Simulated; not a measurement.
# Pa, r2SCAN +U: a self-consistent calculation at fixed positions

Program: an electronic-structure code (development build), plane waves with its own PAW datasets. The cell matches entry 2310022 of the Crystallography Open Database, at 1.018 times its volume per atom.

## Input

Lengths are in Å, energies in eV and positions fractional. Keys for the starting density, mixing and convergence are left out.

```yaml
crystal:
  lattice:
    - [-1.974341, 1.974341, 1.628768]
    - [1.974341, -1.974341, 1.628768]
    - [1.974341, 1.974341, -1.628768]
  atoms:
    - { symbol: Pa, position: [0.0, 0.0, 0.0] }
kpoints:
  mp_grid: { grid: [7, 7, 6], shift: [0.5, 0.5, 0.5] }
magnetization:
  spin_polarized: false
scf:
  occupations: { method: fermi_dirac, width: 0.0391 }
  lower_state_search: "off"
hamiltonian:
  pseudopotentials: { kind: paw }
  xc: r2scan
  hubbard:
    projectors: all-electron-ortho-atomic
    sites: [{ species: Pa, l: f, u_eff: 5.83 }]
basis:
  ecutwfc: 500
```

## Result

- Free energy: -13654.4421 eV per cell, -13654.4421 eV per atom (its zero depends on the PAW datasets)
- Energy extrapolated to zero smearing: -13654.4390 eV per cell
- Valence electrons: 13
- k-points at the start of the run: 84
- Spin: not polarised

Electrons near each atom are the smooth valence density's integral over a sphere (radii in Å: Pa 1.40). The spheres may overlap, only waves up to 11 Å⁻¹ are summed, and the values aren't ionic charges.

| Atom | Electrons |
|---|---|
| Pa 1 | 9.84 |

Eigenvalues of the Hubbard occupation matrices (for one spin):

- Pa 1 5f: 0.02 0.03 0.03 0.04 0.05 0.13 0.14

Long-wave Fourier components of the smooth valence density, as its integral over the cell times exp(-iG·r), in electrons:

| h k l | d, Å | Re | Im |
|---|---|---|---|
| 0 0 1 | 2.792 | 3.88 | 0.00 |
| 1 -1 0 | 2.792 | 3.83 | 0.00 |
| 0 1 0 | 2.513 | 2.95 | 0.00 |
| 0 1 -1 | 2.513 | 2.96 | 0.00 |
| 1 0 0 | 2.513 | 2.95 | 0.00 |
| 1 0 -1 | 2.513 | 2.96 | 0.00 |
| 1 -1 1 | 1.974 | 1.32 | 0.00 |
| 1 -1 -1 | 1.974 | 1.32 | 0.00 |
| 1 1 -1 | 1.629 | 0.47 | 0.00 |
| 0 1 1 | 1.552 | 0.26 | 0.00 |
| 0 1 -2 | 1.552 | 0.26 | 0.00 |
| 1 0 1 | 1.552 | 0.26 | 0.00 |
| 1 0 -2 | 1.552 | 0.26 | 0.00 |
| 1 -2 0 | 1.552 | 0.27 | 0.00 |

This state isn't known to be the ground state.
